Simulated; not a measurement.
# Sr2Au4, a composed functional: a self-consistent calculation at fixed positions

Program: an electronic-structure code (development build), plane waves with its own PAW datasets. The cell matches entry 1510467 of the Crystallography Open Database, at 1.027 times its volume per atom.

## Input

Lengths are in Å, energies in eV and positions fractional. Keys for the starting density, mixing and convergence are left out.

```yaml
crystal:
  lattice:
    - [-2.371259, 3.778373, 4.154243]
    - [4.742517, 0.0, 0.0]
    - [2.371259, 3.778373, -4.154243]
  atoms:
    - { symbol: Sr, position: [0.8, 0.55, 0.7] }
    - { symbol: Sr, position: [0.2, 0.45, 0.3] }
    - { symbol: Au, position: [0.22, 0.16, 0.9] }
    - { symbol: Au, position: [0.6, 0.16, 0.28] }
    - { symbol: Au, position: [0.78, 0.84, 0.1] }
    - { symbol: Au, position: [0.4, 0.84, 0.72] }
kpoints:
  mp_grid: { grid: [2, 3, 2], shift: [0, 0, 0] }
magnetization:
  spin_polarized: false
scf:
  occupations: { method: fermi_dirac, width: 0.0158 }
hamiltonian:
  pseudopotentials: { kind: paw }
  xc: { preset: r2scan0, exx: 0.178 }
basis:
  ecutwfc: 500
```

## Result

The hybrid ran on the mesh above. Its free energy and density were then corrected to a 3×5×3 mesh, by adding the change that an r2SCAN run showed between the two meshes.

- Free energy: -59759.8090 eV per cell, -9959.9682 eV per atom (its zero depends on the PAW datasets)
- Valence electrons: 96
- k-points at the start of the run: 6
- Spin: not polarised

Electrons near each atom are the smooth valence density's integral over a sphere (radii in Å: Sr 1.40, Au 1.40). The spheres may overlap, only waves up to 11 Å⁻¹ are summed, and the values aren't ionic charges.

| Atom | Electrons |
|---|---|
| Sr 1 | 7.99 |
| Sr 2 | 7.99 |
| Au 3 | 17.90 |
| Au 4 | 17.90 |
| Au 5 | 17.90 |
| Au 6 | 17.90 |

Long-wave Fourier components of the smooth valence density, as its integral over the cell times exp(-iG·r), in electrons:

| h k l | d, Å | Re | Im |
|---|---|---|---|
| 0 0 1 | 5.590 | 15.8 | 0.00 |
| 1 0 0 | 5.590 | -15.8 | 0.00 |
| 1 0 -1 | 4.154 | -14.8 | 0.00 |
| 1 -1 -1 | 4.119 | 19.5 | 0.00 |
| 0 1 0 | 4.119 | 19.5 | 0.00 |
| 0 1 1 | 4.017 | 0.02 | 0.00 |
| 1 -1 0 | 4.017 | -0.02 | 0.00 |
| 1 0 1 | 3.778 | 29.1 | 0.00 |
| 0 1 -1 | 2.888 | 20.2 | 0.00 |
| 1 1 0 | 2.888 | -20.2 | 0.00 |
| 1 -1 -2 | 2.888 | 20.2 | 0.00 |
| 2 -1 -1 | 2.888 | -20.2 | 0.00 |
| 0 0 2 | 2.795 | -20.5 | 0.00 |
| 2 0 0 | 2.795 | -20.5 | 0.00 |

This state isn't known to be the ground state.
